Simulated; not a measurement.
# Br6TeCs2, PBE: a self-consistent calculation at fixed positions

Program: an electronic-structure code (development build), plane waves with its own PAW datasets. The cell is strained, with displaced atoms. It was generated, and needn't be a real material.

## Input

Lengths are in Å, energies in eV and positions fractional. Keys for the starting density, mixing and convergence are left out.

```yaml
crystal:
  lattice:
    - [0.103228, 5.462108, 5.21558]
    - [5.434437, -0.189899, 5.508707]
    - [5.311749, 5.632547, -0.067211]
  atoms:
    - { symbol: Br, position: [0.753083, 0.245189, 0.243978] }
    - { symbol: Br, position: [0.242713, 0.748927, 0.263759] }
    - { symbol: Br, position: [0.236937, 0.76177, 0.748735] }
    - { symbol: Br, position: [0.764555, 0.248752, 0.750828] }
    - { symbol: Br, position: [0.268944, 0.232532, 0.752796] }
    - { symbol: Br, position: [0.750669, 0.73849, 0.263745] }
    - { symbol: Te, position: [0.01415, 0.983987, 0.007387] }
    - { symbol: Cs, position: [0.255406, 0.254439, 0.251617] }
    - { symbol: Cs, position: [0.748412, 0.754745, 0.749767] }
kpoints:
  mp_grid: { grid: [3, 3, 3], shift: [0.0, 0.5, 0.5] }
magnetization:
  spin_polarized: false
scf:
  occupations: { method: fermi_dirac }
  lower_state_search: "off"
hamiltonian:
  pseudopotentials: { kind: paw }
  xc: pbe
basis:
  ecutwfc: 420
```

## Result

- Free energy: -35030.1536 eV per cell, -3892.2393 eV per atom (its zero depends on the PAW datasets)
- Energy extrapolated to zero smearing: -35030.1536 eV per cell
- Valence electrons: 76
- k-points at the start of the run: 14
- Spin: not polarised

Electrons near each atom are the smooth valence density's integral over a sphere (radii in Å: Br 1.40, Te 1.40, Cs 1.40). The spheres may overlap, only waves up to 11 Å⁻¹ are summed, and the values aren't ionic charges.

| Atom | Electrons |
|---|---|
| Br 1 | 6.08 |
| Br 2 | 6.04 |
| Br 3 | 6.10 |
| Br 4 | 6.03 |
| Br 5 | 6.05 |
| Br 6 | 6.04 |
| Te 7 | 13.84 |
| Cs 8 | 6.68 |
| Cs 9 | 6.68 |

Long-wave Fourier components of the smooth valence density, as the integral over the cell of the density times exp(-iG·r), in electrons:

| h k l | d, Å | Re | Im |
|---|---|---|---|
| 0 1 0 | 6.522 | 14.6 | 1.31 |
| 0 0 1 | 6.321 | 12.9 | -0.58 |
| 1 1 1 | 6.237 | 14.4 | -0.48 |
| 1 0 0 | 6.072 | 13.9 | -1.06 |
| 1 0 1 | 5.633 | 11.3 | -1.47 |
| 1 1 0 | 5.384 | 11.4 | 0.27 |
| 0 1 1 | 5.318 | 11.4 | 1.10 |
| 0 1 -1 | 4.025 | 11.9 | -0.65 |
| 1 -1 0 | 3.870 | 11.4 | -3.37 |
| 1 2 1 | 3.865 | 11.6 | -1.04 |
| 1 1 2 | 3.864 | 11.6 | -1.52 |
| 2 1 1 | 3.771 | 11.4 | 0.02 |
| 1 0 -1 | 3.706 | 11.2 | -0.34 |
| 1 -1 1 | 3.443 | 10.5 | -2.40 |

This state isn't known to be the ground state.
